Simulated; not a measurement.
# Sr3In2Cl2O5, PBE: a self-consistent calculation at fixed positions

Program: an electronic-structure code (development build), plane waves with its own PAW datasets. The cell is a known structure type with other elements put in, then strained and with its atoms displaced. It was generated, and needn't be a real material.

## Input

Lengths are in Å, energies in eV and positions fractional. Keys for the starting density, mixing and convergence are left out.

```yaml
crystal:
  lattice:
    - [-0.023152, 4.083223, -0.018371]
    - [4.26085, -0.023152, -0.059401]
    - [2.293641, 2.084093, -11.8951]
  atoms:
    - { symbol: Sr, position: [0.490836, 0.5064, 0.000846] }
    - { symbol: Sr, position: [0.324818, 0.335154, 0.317153] }
    - { symbol: Sr, position: [0.658625, 0.654587, 0.680059] }
    - { symbol: In, position: [0.108059, 0.102006, 0.831368] }
    - { symbol: In, position: [0.897033, 0.948978, 0.167155] }
    - { symbol: Cl, position: [0.202204, 0.217688, 0.588371] }
    - { symbol: Cl, position: [0.801516, 0.796922, 0.410854] }
    - { symbol: O, position: [0.606117, 0.092748, 0.808508] }
    - { symbol: O, position: [0.081108, 0.591585, 0.814189] }
    - { symbol: O, position: [0.39172, 0.924862, 0.185083] }
    - { symbol: O, position: [0.893311, 0.400992, 0.190025] }
    - { symbol: O, position: [0.99456, 0.995307, 0.001102] }
kpoints:
  mp_grid: { grid: [5, 4, 2], shift: [0.0, 0.5, 0.5] }
magnetization:
  spin_polarized: false
scf:
  occupations: { method: fermi_dirac }
  lower_state_search: "off"
hamiltonian:
  pseudopotentials: { kind: paw }
  xc: pbe
basis:
  ecutwfc: 420
```

## Result

- Free energy: -26837.5509 eV per cell, -2236.4626 eV per atom (its zero depends on the PAW datasets)
- Energy extrapolated to zero smearing: -26837.5509 eV per cell
- Valence electrons: 100
- k-points at the start of the run: 20
- Spin: not polarised

Electrons near each atom are the smooth valence density's integral over a sphere (radii in Å: Sr 1.40, In 1.40, Cl 1.28, O 0.95). The spheres may overlap, only waves up to 11 Å⁻¹ are summed, and the values aren't ionic charges.

| Atom | Electrons |
|---|---|
| Sr 1 | 7.93 |
| Sr 2 | 8.06 |
| Sr 3 | 8.05 |
| In 4 | 11.95 |
| In 5 | 12.03 |
| Cl 6 | 6.25 |
| Cl 7 | 6.25 |
| O 8 | 5.71 |
| O 9 | 5.68 |
| O 10 | 5.71 |
| O 11 | 5.70 |
| O 12 | 5.74 |

Long-wave Fourier components of the smooth valence density, as its integral over the cell times exp(-iG·r), in electrons:

| h k l | d, Å | Re | Im |
|---|---|---|---|
| 0 0 1 | 11.852 | 17.3 | -0.10 |
| 0 0 2 | 5.926 | -19.0 | -0.53 |
| 0 1 1 | 4.213 | 10.3 | -2.84 |
| 0 1 0 | 4.171 | 11.5 | -3.29 |
| 1 0 1 | 4.030 | 10.9 | -0.50 |
| 1 0 0 | 4.017 | 11.0 | -0.11 |
| 0 0 3 | 3.951 | -13.5 | -0.34 |
| 0 1 2 | 3.795 | 2.15 | 1.46 |
| 0 1 -1 | 3.705 | 5.61 | 1.08 |
| 1 0 2 | 3.641 | 5.54 | 0.60 |
| 1 0 -1 | 3.614 | 2.29 | 0.27 |
| 0 1 3 | 3.215 | -9.48 | 1.73 |
| 0 1 -2 | 3.124 | -8.46 | 3.51 |
| 1 0 3 | 3.108 | -7.72 | -0.09 |

This state isn't known to be the ground state.
